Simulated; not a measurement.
# Cr2O2In2, CAM-B3LYP: a self-consistent calculation at fixed positions

Program: an electronic-structure code (development build), plane waves with its own PAW datasets. The cell is a known structure type with other elements put in, at an estimated volume. It was generated, and needn't be a real material.

## Input

Lengths are in Å, energies in eV and positions fractional. Keys for the starting density, mixing and convergence are left out.

```yaml
crystal:
  lattice:
    - [3.700366, 0.0, 0.0]
    - [0.0, 3.095931, 0.0]
    - [0.0, 0.0, 8.00804]
  atoms:
    - { symbol: Cr, position: [0.25, 0.25, 0.102], spin: 3.0 }
    - { symbol: Cr, position: [0.75, 0.75, 0.898], spin: 3.0 }
    - { symbol: O, position: [0.25, 0.75, 0.965] }
    - { symbol: O, position: [0.75, 0.25, 0.035] }
    - { symbol: In, position: [0.25, 0.75, 0.32] }
    - { symbol: In, position: [0.75, 0.25, 0.68] }
kpoints:
  mp_grid: { grid: [5, 6, 3], shift: [0, 0, 0] }
magnetization:
  spin_polarized: true
scf:
  occupations: { method: fermi_dirac }
hamiltonian:
  pseudopotentials: { kind: paw }
  xc: cam_b3lyp
basis:
  ecutwfc: 420
```

## Result

- Free energy: -19138.2178 eV per cell, -3189.7030 eV per atom (its zero depends on the PAW datasets)
- Energy extrapolated to zero smearing: -19138.2176 eV per cell
- Valence electrons: 66
- k-points at the start of the run: 24
- Spin: collinear
- Total spin moment of the cell: about 5.5 μB

Electrons near each atom are the smooth valence density's integral over a sphere (radii in Å: Cr 1.40, O 0.95, In 1.40). The spheres may overlap, only waves up to 11 Å⁻¹ are summed, and the values aren't ionic charges. The spin moments are the program's own, from other spheres that don't overlap.

| Atom | Electrons | Spin moment, μB |
|---|---|---|
| Cr 1 | 14.64 | 2.29 |
| Cr 2 | 14.64 | 2.29 |
| O 3 | 5.94 | 0.05 |
| O 4 | 5.94 | 0.05 |
| In 5 | 11.72 | -0.02 |
| In 6 | 11.72 | -0.02 |

Long-wave Fourier components of the smooth valence density, as its integral over the cell times exp(-iG·r), in electrons:

| h k l | d, Å | Re | Im |
|---|---|---|---|
| 0 0 1 | 8.008 | 22.1 | 0.00 |
| 0 0 2 | 4.004 | 3.38 | 0.00 |
| 1 0 1 | 3.359 | -25.0 | 0.00 |
| 1 0 -1 | 3.359 | 25.0 | 0.00 |
| 0 1 1 | 2.888 | 0.18 | 0.00 |
| 0 1 -1 | 2.888 | -0.18 | 0.00 |
| 1 0 2 | 2.718 | -2.68 | 0.00 |
| 1 0 -2 | 2.718 | 2.68 | 0.00 |
| 0 0 3 | 2.669 | 13.6 | 0.00 |
| 0 1 2 | 2.449 | -27.9 | 0.00 |
| 0 1 -2 | 2.449 | 27.9 | 0.00 |
| 1 1 0 | 2.374 | 3.59 | 0.00 |
| 1 -1 0 | 2.374 | -3.59 | 0.00 |
| 1 1 1 | 2.276 | -9.79 | 0.00 |

This state isn't known to be the ground state. A hybrid can settle in a wrong state on a partly filled d or f shell, so these values are doubtful.
